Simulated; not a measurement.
# P4In4, PBEsol with spin-orbit coupling: a self-consistent calculation at fixed positions

Program: an electronic-structure code (development build), plane waves with its own PAW datasets. The cell is a crystal's, with a point defect. It was generated, and needn't be a real material.

## Input

Lengths are in Å, energies in eV and positions fractional. Keys for the starting density, mixing and convergence are left out.

```yaml
crystal:
  lattice:
    - [-5.890306, 0.045789, 0.021708]
    - [-0.021708, -0.004518, 5.783371]
    - [2.88851, 6.070097, 2.876313]
  atoms:
    - { symbol: P, position: [0.891109, 0.121797, 0.25537] }
    - { symbol: P, position: [0.378034, 0.620969, 0.240072] }
    - { symbol: In, position: [0.631503, 0.861347, 0.753231] }
    - { symbol: P, position: [0.126915, 0.369347, 0.725913] }
    - { symbol: In, position: [0.972036, 0.02047, 0.984728] }
    - { symbol: In, position: [0.506429, 0.513843, 0.993634] }
    - { symbol: In, position: [0.742449, 0.747269, 0.515665] }
    - { symbol: P, position: [0.241826, 0.244236, 0.49551] }
kpoints:
  mp_grid: { grid: [4, 4, 3], shift: [0.5, 0.5, 0.0] }
magnetization:
  noncollinear: true
  spin_orbit: true
scf:
  occupations: { method: fermi_dirac, width: 0.1287 }
hamiltonian:
  pseudopotentials: { kind: paw_fr }
  xc: pbesol
basis:
  ecutwfc: 420
```

## Result

- Free energy: -25066.9957 eV per cell, -3133.3745 eV per atom (its zero depends on the PAW datasets)
- Energy extrapolated to zero smearing: -25066.9522 eV per cell
- Valence electrons: 72
- k-points at the start of the run: 24
- Spin: spinor wavefunctions, with every site's spin moment under 0.01 μB

Electrons near each atom are the smooth valence density's integral over a sphere (radii in Å: P 1.39, In 1.40). The spheres may overlap, only waves up to 11 Å⁻¹ are summed, and the values aren't ionic charges.

| Atom | Electrons |
|---|---|
| P 1 | 4.41 |
| P 2 | 4.33 |
| In 3 | 11.95 |
| P 4 | 4.40 |
| In 5 | 11.63 |
| In 6 | 11.67 |
| In 7 | 11.66 |
| P 8 | 4.26 |

Long-wave Fourier components of the smooth valence density, as its integral over the cell times exp(-iG·r), in electrons:

| h k l | d, Å | Re | Im |
|---|---|---|---|
| 0 0 1 | 6.095 | 7.01 | 9.72 |
| 1 0 0 | 5.335 | -5.00 | 14.4 |
| 1 0 -1 | 5.272 | 6.18 | -0.01 |
| 0 1 0 | 5.228 | 4.29 | 12.2 |
| 0 1 1 | 5.222 | -6.35 | -1.61 |
| 1 1 0 | 4.142 | 0.04 | -2.32 |
| 1 -1 -1 | 4.111 | 13.1 | -0.21 |
| 1 1 1 | 3.441 | 27.8 | -14.9 |
| 1 -1 0 | 3.427 | 28.5 | 18.3 |
| 1 1 -1 | 3.410 | 26.9 | 14.8 |
| 1 -1 -2 | 3.390 | 24.8 | -12.4 |
| 1 0 1 | 3.369 | -6.12 | -8.00 |
| 0 1 -1 | 3.327 | 5.77 | -10.3 |
| 0 1 2 | 3.322 | -2.67 | 2.85 |

This state isn't known to be the ground state.
